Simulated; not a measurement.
# O2Cl2Ti2, HSE06: a self-consistent calculation at fixed positions

Program: an electronic-structure code (development build), plane waves with its own PAW datasets. The cell is strained, with displaced atoms. It was generated, and needn't be a real material.

## Input

Lengths are in Å, energies in eV and positions fractional. Keys for the starting density, mixing and convergence are left out.

```yaml
crystal:
  lattice:
    - [3.845665, 0.021198, 0.025026]
    - [0.018818, 3.357888, -0.079938]
    - [0.053178, -0.191343, 8.227169]
  atoms:
    - { symbol: O, position: [0.736656, 0.786081, 0.945672] }
    - { symbol: O, position: [0.255709, 0.258194, 0.065703] }
    - { symbol: Cl, position: [0.234273, 0.271851, 0.677407] }
    - { symbol: Cl, position: [0.713058, 0.743108, 0.319842] }
    - { symbol: Ti, position: [0.260622, 0.720116, 0.8826], spin: 1.0 }
    - { symbol: Ti, position: [0.766169, 0.251034, 0.130802], spin: 1.0 }
kpoints:
  mp_grid: { grid: [5, 5, 3], shift: [0, 0, 0] }
magnetization:
  spin_polarized: true
scf:
  occupations: { method: fermi_dirac }
hamiltonian:
  pseudopotentials: { kind: paw }
  xc: hse06
total_charge: -1
basis:
  ecutwfc: 420
```

## Result

- Free energy: -8293.9037 eV per cell, -1382.3173 eV per atom (its zero depends on the PAW datasets)
- Energy extrapolated to zero smearing: -8293.8877 eV per cell
- Valence electrons: 51
- k-points at the start of the run: 38
- Spin: collinear
- Total spin moment of the cell: about 3.0 μB

Electrons near each atom are the smooth valence density's integral over a sphere (radii in Å: O 0.95, Cl 1.28, Ti 1.40). The spheres may overlap, only waves up to 11 Å⁻¹ are summed, and the values aren't ionic charges. The spin moments are the program's own, from other spheres that don't overlap.

| Atom | Electrons | Spin moment, μB |
|---|---|---|
| O 1 | 5.81 | -0.02 |
| O 2 | 5.81 | -0.01 |
| Cl 3 | 6.43 | 0.01 |
| Cl 4 | 6.47 | 0.02 |
| Ti 5 | 11.43 | 0.94 |
| Ti 6 | 11.52 | 0.96 |

Long-wave Fourier components of the smooth valence density, as its integral over the cell times exp(-iG·r), in electrons:

| h k l | d, Å | Re | Im |
|---|---|---|---|
| 0 0 1 | 8.220 | 21.0 | -1.10 |
| 0 0 2 | 4.110 | 1.73 | -0.70 |
| 1 0 0 | 3.845 | -0.93 | -0.13 |
| 1 0 1 | 3.501 | 15.2 | -0.05 |
| 1 0 -1 | 3.465 | -15.4 | -0.49 |
| 0 1 0 | 3.355 | -1.45 | -0.21 |
| 0 1 -1 | 3.159 | 7.08 | 1.17 |
| 0 1 1 | 3.056 | -7.06 | -0.35 |
| 1 0 2 | 2.827 | 2.76 | -2.91 |
| 1 0 -2 | 2.789 | -3.18 | 1.27 |
| 0 0 3 | 2.740 | 0.16 | 0.95 |
| 0 1 -2 | 2.661 | 24.0 | 1.53 |
| 1 1 0 | 2.543 | -0.59 | 0.41 |
| 0 1 2 | 2.541 | -21.3 | 1.09 |

This state isn't known to be the ground state. A hybrid can settle in a wrong state on a partly filled d or f shell, so these values are doubtful.
